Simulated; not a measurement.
# Se12, a composed functional: a self-consistent calculation at fixed positions

Program: an electronic-structure code (development build), plane waves with its own PAW datasets. The cell is a known structure type with other elements put in, then strained and with its atoms displaced. It was generated, and needn't be a real material.

## Input

Lengths are in Å, energies in eV and positions fractional. Keys for the starting density, mixing and convergence are left out.

```yaml
crystal:
  lattice:
    - [6.109754, 0.275961, 0.01662]
    - [0.27982, 6.156932, -0.092434]
    - [0.022285, -0.122237, 8.305123]
  atoms:
    - { symbol: Se, position: [0.016549, 0.00551, 0.998378] }
    - { symbol: Se, position: [0.499304, 0.989282, 0.465402] }
    - { symbol: Se, position: [0.503122, 0.500115, 0.999169] }
    - { symbol: Se, position: [0.985294, 0.500579, 0.497753] }
    - { symbol: Se, position: [0.418388, 0.356201, 0.402124] }
    - { symbol: Se, position: [0.114947, 0.614611, 0.91322] }
    - { symbol: Se, position: [0.895233, 0.120969, 0.589767] }
    - { symbol: Se, position: [0.613698, 0.902619, 0.091571] }
    - { symbol: Se, position: [0.598955, 0.646621, 0.586399] }
    - { symbol: Se, position: [0.90417, 0.403706, 0.094466] }
    - { symbol: Se, position: [0.135925, 0.867527, 0.416259] }
    - { symbol: Se, position: [0.374301, 0.125591, 0.907587] }
kpoints:
  mp_grid: { grid: [3, 3, 2], shift: [0.0, 0.0, 0.0] }
magnetization:
  spin_polarized: false
scf:
  occupations: { method: gaussian, width: 0.0876 }
  lower_state_search: "off"
hamiltonian:
  pseudopotentials: { kind: paw }
  xc:
    exchange: { pbe: { weight: 1.0, kappa: 1.154, mu: 0.1778 } }
    correlation: { pbe: { weight: 1.0, beta: 0.0627 } }
basis:
  ecutwfc: 420
```

## Result

- Free energy: -65407.4072 eV per cell, -5450.6173 eV per atom (its zero depends on the PAW datasets)
- Energy extrapolated to zero smearing: -65407.3982 eV per cell
- Valence electrons: 192
- k-points at the start of the run: 10
- Spin: not polarised

Electrons near each atom are the smooth valence density's integral over a sphere (radii in Å: Se 1.40). The spheres may overlap, only waves up to 11 Å⁻¹ are summed, and the values aren't ionic charges.

| Atom | Electrons |
|---|---|
| Se 1 | 14.94 |
| Se 2 | 15.12 |
| Se 3 | 14.87 |
| Se 4 | 14.84 |
| Se 5 | 14.92 |
| Se 6 | 14.96 |
| Se 7 | 14.84 |
| Se 8 | 14.84 |
| Se 9 | 14.92 |
| Se 10 | 14.91 |
| Se 11 | 14.93 |
| Se 12 | 14.92 |

Long-wave Fourier components of the smooth valence density, as its integral over the cell times exp(-iG·r), in electrons:

| h k l | d, Å | Re | Im |
|---|---|---|---|
| 0 0 1 | 8.302 | -0.02 | -4.20 |
| 0 1 0 | 6.136 | 1.66 | 0.73 |
| 1 0 0 | 6.091 | -1.87 | -2.81 |
| 0 1 -1 | 5.007 | -1.63 | -1.71 |
| 1 0 1 | 4.928 | 4.95 | 0.88 |
| 1 0 -1 | 4.894 | 1.83 | -8.24 |
| 0 1 1 | 4.865 | -3.56 | -4.12 |
| 1 1 0 | 4.533 | -4.03 | -3.88 |
| 0 0 2 | 4.151 | 92.6 | 5.90 |
| 1 -1 0 | 4.139 | -3.91 | -2.97 |
| 1 1 -1 | 4.007 | -1.26 | -0.17 |
| 1 1 1 | 3.951 | 2.08 | 7.87 |
| 1 -1 1 | 3.743 | 2.18 | 6.48 |
| 1 -1 -1 | 3.667 | 9.73 | -6.15 |

This state isn't known to be the ground state.
